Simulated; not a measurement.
# Ce4Te3C4, r2SCAN: a self-consistent calculation at fixed positions

Program: an electronic-structure code (development build), plane waves with its own PAW datasets. The cell is a known structure type with other elements put in, then strained and with its atoms displaced. It was generated, and needn't be a real material.

## Input

Lengths are in Å, energies in eV and positions fractional. Keys for the starting density, mixing and convergence are left out.

```yaml
crystal:
  lattice:
    - [-8.860614, 0.031881, 0.00744]
    - [0.015159, -4.216787, -0.008779]
    - [-0.013246, 2.122454, 6.802445]
  atoms:
    - { symbol: Ce, position: [0.008234, 0.007437, 0.002691] }
    - { symbol: Ce, position: [0.506165, 0.030609, 0.047413] }
    - { symbol: Ce, position: [0.767833, 0.67982, 0.376736] }
    - { symbol: Ce, position: [0.232916, 0.717722, 0.385578] }
    - { symbol: Te, position: [0.656591, 0.352327, 0.718553] }
    - { symbol: Te, position: [0.36736, 0.350546, 0.716181] }
    - { symbol: Te, position: [0.006144, 0.312944, 0.620605] }
    - { symbol: C, position: [0.752535, 0.079133, 0.174266] }
    - { symbol: C, position: [0.242031, 0.085296, 0.171005] }
    - { symbol: C, position: [0.993743, 0.635977, 0.172851] }
    - { symbol: C, position: [0.488587, 0.625493, 0.231288] }
kpoints:
  mp_grid: { grid: [2, 5, 3], shift: [0.5, 0.5, 0.5] }
magnetization:
  spin_polarized: false
scf:
  occupations: { method: fermi_dirac }
  lower_state_search: standard
hamiltonian:
  pseudopotentials: { kind: paw }
  xc: r2scan
basis:
  ecutwfc: 500
```

## Result

- Free energy: -48351.5265 eV per cell, -4395.5933 eV per atom (its zero depends on the PAW datasets)
- Energy extrapolated to zero smearing: -48351.3508 eV per cell
- Valence electrons: 112
- k-points at the start of the run: 15
- Spin: not polarised

Electrons near each atom are the smooth valence density's integral over a sphere (radii in Å: Ce 1.40, Te 1.40, C 1.06). The spheres may overlap, only waves up to 11 Å⁻¹ are summed, and the values aren't ionic charges.

| Atom | Electrons |
|---|---|
| Ce 1 | 9.43 |
| Ce 2 | 9.42 |
| Ce 3 | 9.32 |
| Ce 4 | 9.31 |
| Te 5 | 14.26 |
| Te 6 | 14.26 |
| Te 7 | 14.21 |
| C 8 | 3.53 |
| C 9 | 3.51 |
| C 10 | 3.58 |
| C 11 | 3.49 |

Long-wave Fourier components of the smooth valence density, as its integral over the cell times exp(-iG·r), in electrons:

| h k l | d, Å | Re | Im |
|---|---|---|---|
| 1 0 0 | 8.860 | -0.83 | 0.53 |
| 0 0 1 | 6.798 | -5.69 | 7.74 |
| 1 0 1 | 5.398 | -6.52 | -5.08 |
| 1 0 -1 | 5.389 | -5.46 | 5.98 |
| 2 0 0 | 4.430 | 6.60 | -0.81 |
| 0 1 -1 | 4.032 | -12.0 | 17.4 |
| 0 1 0 | 4.023 | -8.07 | -17.0 |
| 2 0 1 | 3.714 | 12.9 | 7.51 |
| 2 0 -1 | 3.709 | 12.5 | -8.96 |
| 1 -1 1 | 3.680 | 4.27 | 0.89 |
| 1 -1 0 | 3.672 | 2.86 | -4.67 |
| 1 1 -1 | 3.660 | 3.95 | -0.15 |
| 1 1 0 | 3.654 | 4.50 | 0.99 |
| 0 0 2 | 3.399 | -14.9 | -18.5 |

This state isn't known to be the ground state.
